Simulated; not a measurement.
# Au3As3Mn3, PBE: a self-consistent calculation at fixed positions

Program: an electronic-structure code (development build), plane waves with its own PAW datasets. The cell is a known structure type with other elements put in, then strained and with its atoms displaced. It was generated, and needn't be a real material.

## Input

Lengths are in Å, energies in eV and positions fractional. Keys for the starting density, mixing and convergence are left out.

```yaml
crystal:
  lattice:
    - [6.65659, -0.01274, 0.004055]
    - [-3.339329, 5.748291, -0.020638]
    - [0.002295, -0.01216, 3.787447]
  atoms:
    - { symbol: Au, position: [0.254694, 0.987613, 0.948928] }
    - { symbol: Au, position: [0.770723, 0.735709, 0.043971] }
    - { symbol: Au, position: [0.024348, 0.286431, 0.066566] }
    - { symbol: As, position: [0.338673, 0.651556, 0.009557] }
    - { symbol: As, position: [0.681973, 0.340508, 0.028663] }
    - { symbol: As, position: [0.991729, 0.99886, 0.521078] }
    - { symbol: Mn, position: [0.586503, 0.995097, 0.517001] }
    - { symbol: Mn, position: [0.440205, 0.423451, 0.499165] }
    - { symbol: Mn, position: [0.988129, 0.577955, 0.525767] }
kpoints:
  mp_grid: { grid: [3, 3, 5], shift: [0.0, 0.5, 0.5] }
magnetization:
  spin_polarized: false
scf:
  occupations: { method: fermi_dirac, width: 0.0722 }
  lower_state_search: "off"
hamiltonian:
  pseudopotentials: { kind: paw }
  xc: pbe
basis:
  ecutwfc: 420
```

## Result

- Free energy: -65706.1205 eV per cell, -7300.6801 eV per atom (its zero depends on the PAW datasets)
- Energy extrapolated to zero smearing: -65705.9770 eV per cell
- Valence electrons: 147
- k-points at the start of the run: 23
- Spin: not polarised

Electrons near each atom are the smooth valence density's integral over a sphere (radii in Å: Au 1.40, As 1.40, Mn 1.40). The spheres may overlap, only waves up to 11 Å⁻¹ are summed, and the values aren't ionic charges.

| Atom | Electrons |
|---|---|
| Au 1 | 18.05 |
| Au 2 | 18.19 |
| Au 3 | 18.19 |
| As 4 | 14.39 |
| As 5 | 14.40 |
| As 6 | 14.50 |
| Mn 7 | 14.18 |
| Mn 8 | 14.25 |
| Mn 9 | 14.33 |

Long-wave Fourier components of the smooth valence density, as its integral over the cell times exp(-iG·r), in electrons:

| h k l | d, Å | Re | Im |
|---|---|---|---|
| 1 -1 0 | 5.769 | 4.70 | -3.17 |
| 1 0 0 | 5.749 | 8.04 | 1.86 |
| 0 1 0 | 5.742 | -0.71 | 1.90 |
| 0 0 1 | 3.787 | 15.2 | -3.16 |
| 2 -1 0 | 3.328 | 9.75 | 4.59 |
| 1 -2 0 | 3.324 | 0.57 | -8.44 |
| 1 1 0 | 3.313 | 2.53 | -5.98 |
| 1 -1 1 | 3.172 | 4.16 | -4.64 |
| 0 1 -1 | 3.171 | -1.80 | -6.55 |
| 1 0 -1 | 3.166 | -5.94 | -1.92 |
| 1 -1 -1 | 3.160 | -10.5 | 1.73 |
| 1 0 1 | 3.160 | 7.57 | -6.25 |
| 0 1 1 | 3.152 | -9.32 | 8.83 |
| 2 -2 0 | 2.884 | 5.27 | -3.46 |

This state isn't known to be the ground state.
